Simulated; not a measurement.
# NaCsBr3Cl, a composed functional: a self-consistent calculation at fixed positions

Program: an electronic-structure code (development build), plane waves with its own PAW datasets. The cell is a crystal's, with a point defect. It was generated, and needn't be a real material.

## Input

Lengths are in Å, energies in eV and positions fractional. Keys for the starting density, mixing and convergence are left out.

```yaml
crystal:
  lattice:
    - [5.79911, -0.022844, -0.011922]
    - [-0.022844, 5.822068, 0.01238]
    - [-0.011922, 0.01238, 5.830251]
  atoms:
    - { symbol: Na, position: [0.51181, 0.498507, 0.489251] }
    - { symbol: Cs, position: [0.998044, 0.001436, 0.000484] }
    - { symbol: Br, position: [0.007318, 0.493571, 0.509627] }
    - { symbol: Br, position: [0.503463, 0.993975, 0.504105] }
    - { symbol: Br, position: [0.505525, 0.499076, 0.00954] }
    - { symbol: Cl, position: [0.80219, 0.474743, 0.175896] }
kpoints:
  mp_grid: { grid: [2, 2, 2], shift: [0, 0, 0] }
magnetization:
  spin_polarized: false
scf:
  occupations: { method: cold, width: 0.0681 }
hamiltonian:
  pseudopotentials: { kind: paw }
  xc: { preset: r2scan0, exx: 0.313 }
basis:
  ecutwfc: 500
```

## Result

The hybrid ran on the mesh above. Its free energy and density were then corrected to a 3×3×3 mesh, by adding the change that an r2SCAN run showed between the two meshes.

- Free energy: -16639.6564 eV per cell, -2773.2761 eV per atom (its zero depends on the PAW datasets)
- Valence electrons: 46
- k-points at the start of the run: 8
- Spin: not polarised

Electrons near each atom are the smooth valence density's integral over a sphere (radii in Å: Na 1.40, Cs 1.40, Br 1.40, Cl 1.28). The spheres may overlap, only waves up to 11 Å⁻¹ are summed, and the values aren't ionic charges.

| Atom | Electrons |
|---|---|
| Na 1 | 8.34 |
| Cs 2 | 6.68 |
| Br 3 | 6.23 |
| Br 4 | 6.11 |
| Br 5 | 6.46 |
| Cl 6 | 6.63 |

Long-wave Fourier components of the smooth valence density, as its integral over the cell times exp(-iG·r), in electrons:

| h k l | d, Å | Re | Im |
|---|---|---|---|
| 0 0 1 | 5.830 | -5.01 | -5.52 |
| 0 1 0 | 5.822 | -12.6 | -1.08 |
| 1 0 0 | 5.799 | -5.39 | 6.16 |
| 0 1 1 | 4.128 | 5.01 | 4.45 |
| 1 -1 0 | 4.125 | 5.33 | -4.25 |
| 1 0 -1 | 4.120 | 4.52 | 2.26 |
| 0 1 -1 | 4.111 | 6.32 | -5.11 |
| 1 0 1 | 4.103 | 12.6 | 1.35 |
| 1 1 0 | 4.093 | 6.70 | -5.31 |
| 1 -1 -1 | 3.377 | 9.58 | -2.23 |
| 1 -1 1 | 3.358 | 3.12 | -0.92 |
| 1 1 1 | 3.350 | 3.30 | -1.80 |
| 1 1 -1 | 3.349 | 10.2 | -0.93 |
| 0 0 2 | 2.915 | 15.4 | -2.64 |

This state isn't known to be the ground state.
